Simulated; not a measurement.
# ClLuO4Bi2, r2SCAN: a self-consistent calculation at fixed positions

Program: an electronic-structure code (development build), plane waves with its own PAW datasets. The cell is a known structure type with other elements put in, at an estimated volume, with no exact symmetry. It was generated, and needn't be a real material.

## Input

Lengths are in Å, energies in eV and positions fractional. Keys for the starting density, mixing and convergence are left out.

```yaml
crystal:
  lattice:
    - [3.88831888, 0.00684175, 0.00280212]
    - [0.00684175, 3.91474849, 0.00086235]
    - [0.00648961, 0.0019978, 9.0312404]
  atoms:
    - { symbol: Cl, position: [0.005289, 0.937079, 0.487842] }
    - { symbol: Lu, position: [0.016239, 0.997164, 0.013488] }
    - { symbol: O, position: [0.497036, 0.015202, 0.852453] }
    - { symbol: O, position: [0.091398, 0.516866, 0.862156] }
    - { symbol: O, position: [0.576587, 0.974712, 0.146659] }
    - { symbol: O, position: [0.992866, 0.502367, 0.14292] }
    - { symbol: Bi, position: [0.536701, 0.540266, 0.732287] }
    - { symbol: Bi, position: [0.473257, 0.47113, 0.284908] }
kpoints:
  mp_grid: { grid: [5, 5, 2], shift: [0.5, 0.5, 0.5] }
magnetization:
  spin_polarized: false
scf:
  occupations: { method: gaussian, width: 0.1974 }
  lower_state_search: "off"
hamiltonian:
  pseudopotentials: { kind: paw }
  xc: r2scan
basis:
  ecutwfc: 500
```

## Result

- Free energy: -42929.6594 eV per cell, -5366.2074 eV per atom (its zero depends on the PAW datasets)
- Energy extrapolated to zero smearing: -42929.6594 eV per cell
- Valence electrons: 86
- k-points at the start of the run: 25
- Spin: not polarised

Electrons near each atom are the smooth valence density's integral over a sphere (radii in Å: Cl 1.28, Lu 1.40, O 0.95, Bi 1.40). The spheres may overlap, only waves up to 11 Å⁻¹ are summed, and the values aren't ionic charges.

| Atom | Electrons |
|---|---|
| Cl 1 | 6.20 |
| Lu 2 | 22.99 |
| O 3 | 5.70 |
| O 4 | 5.72 |
| O 5 | 5.71 |
| O 6 | 5.70 |
| Bi 7 | 12.75 |
| Bi 8 | 12.56 |

Long-wave Fourier components of the smooth valence density, as its integral over the cell times exp(-iG·r), in electrons:

| h k l | d, Å | Re | Im |
|---|---|---|---|
| 0 0 1 | 9.031 | 27.1 | -2.32 |
| 0 0 2 | 4.516 | 0.22 | -0.44 |
| 0 1 0 | 3.915 | 4.76 | 3.80 |
| 1 0 0 | 3.888 | 4.78 | -1.79 |
| 0 1 1 | 3.592 | 14.4 | -2.44 |
| 0 1 -1 | 3.591 | 20.5 | 1.11 |
| 1 0 1 | 3.573 | 17.9 | -5.16 |
| 1 0 -1 | 3.570 | 17.1 | 1.15 |
| 0 0 3 | 3.010 | 4.19 | -6.07 |
| 0 1 2 | 2.959 | 35.0 | -3.08 |
| 0 1 -2 | 2.957 | 31.8 | 4.78 |
| 1 0 2 | 2.949 | 40.4 | -7.63 |
| 1 0 -2 | 2.944 | 29.5 | 2.34 |
| 1 1 0 | 2.764 | 16.3 | 3.12 |

This state isn't known to be the ground state.
